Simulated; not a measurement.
# SbCoY, r2SCAN: a self-consistent calculation at fixed positions

Program: an electronic-structure code (development build), plane waves with its own PAW datasets. The cell is a known structure type with other elements put in, then strained and with its atoms displaced. It was generated, and needn't be a real material.

## Input

Lengths are in Å, energies in eV and positions fractional. Keys for the starting density, mixing and convergence are left out.

```yaml
crystal:
  lattice:
    - [0.074977, 3.230524, 3.274592]
    - [3.298, 0.027932, 3.321637]
    - [3.296951, 3.27652, 0.028981]
  atoms:
    - { symbol: Sb, position: [0.014297, 0.978507, 0.012769] }
    - { symbol: Co, position: [0.198165, 0.259298, 0.289268] }
    - { symbol: "Y", position: [0.45606, 0.508122, 0.541159] }
kpoints:
  mp_grid: { grid: [5, 5, 5], shift: [0.5, 0.5, 0.5] }
magnetization:
  spin_polarized: false
scf:
  occupations: { method: fermi_dirac }
  lower_state_search: "off"
hamiltonian:
  pseudopotentials: { kind: paw }
  xc: r2scan
basis:
  ecutwfc: 500
```

## Result

- Free energy: -15491.8709 eV per cell, -5163.9570 eV per atom (its zero depends on the PAW datasets)
- Energy extrapolated to zero smearing: -15491.8041 eV per cell
- Valence electrons: 43
- k-points at the start of the run: 63
- Spin: not polarised

Electrons near each atom are the smooth valence density's integral over a sphere (radii in Å: Sb 1.40, Co 1.39, Y 1.40). The spheres may overlap, only waves up to 11 Å⁻¹ are summed, and the values aren't ionic charges.

| Atom | Electrons |
|---|---|
| Sb 1 | 13.18 |
| Co 2 | 16.60 |
| Y 3 | 8.90 |

Long-wave Fourier components of the smooth valence density, as its integral over the cell times exp(-iG·r), in electrons:

| h k l | d, Å | Re | Im |
|---|---|---|---|
| 1 1 1 | 3.816 | 3.65 | 13.9 |
| 0 1 0 | 3.772 | 3.03 | -12.2 |
| 0 0 1 | 3.772 | 0.69 | -12.8 |
| 1 0 0 | 3.701 | 8.59 | -15.9 |
| 1 1 0 | 3.283 | 2.39 | -1.78 |
| 0 1 1 | 3.259 | 2.33 | 2.74 |
| 1 0 1 | 3.239 | 1.87 | -2.54 |
| 1 2 1 | 2.340 | 21.5 | -0.03 |
| 1 1 2 | 2.324 | 20.9 | -4.28 |
| 0 1 -1 | 2.312 | 20.9 | 4.23 |
| 2 1 1 | 2.299 | 20.4 | 3.66 |
| 1 0 -1 | 2.286 | 18.9 | 7.55 |
| 1 -1 0 | 2.271 | 19.8 | 3.62 |
| 2 2 1 | 1.990 | 5.70 | -9.56 |

This state isn't known to be the ground state.
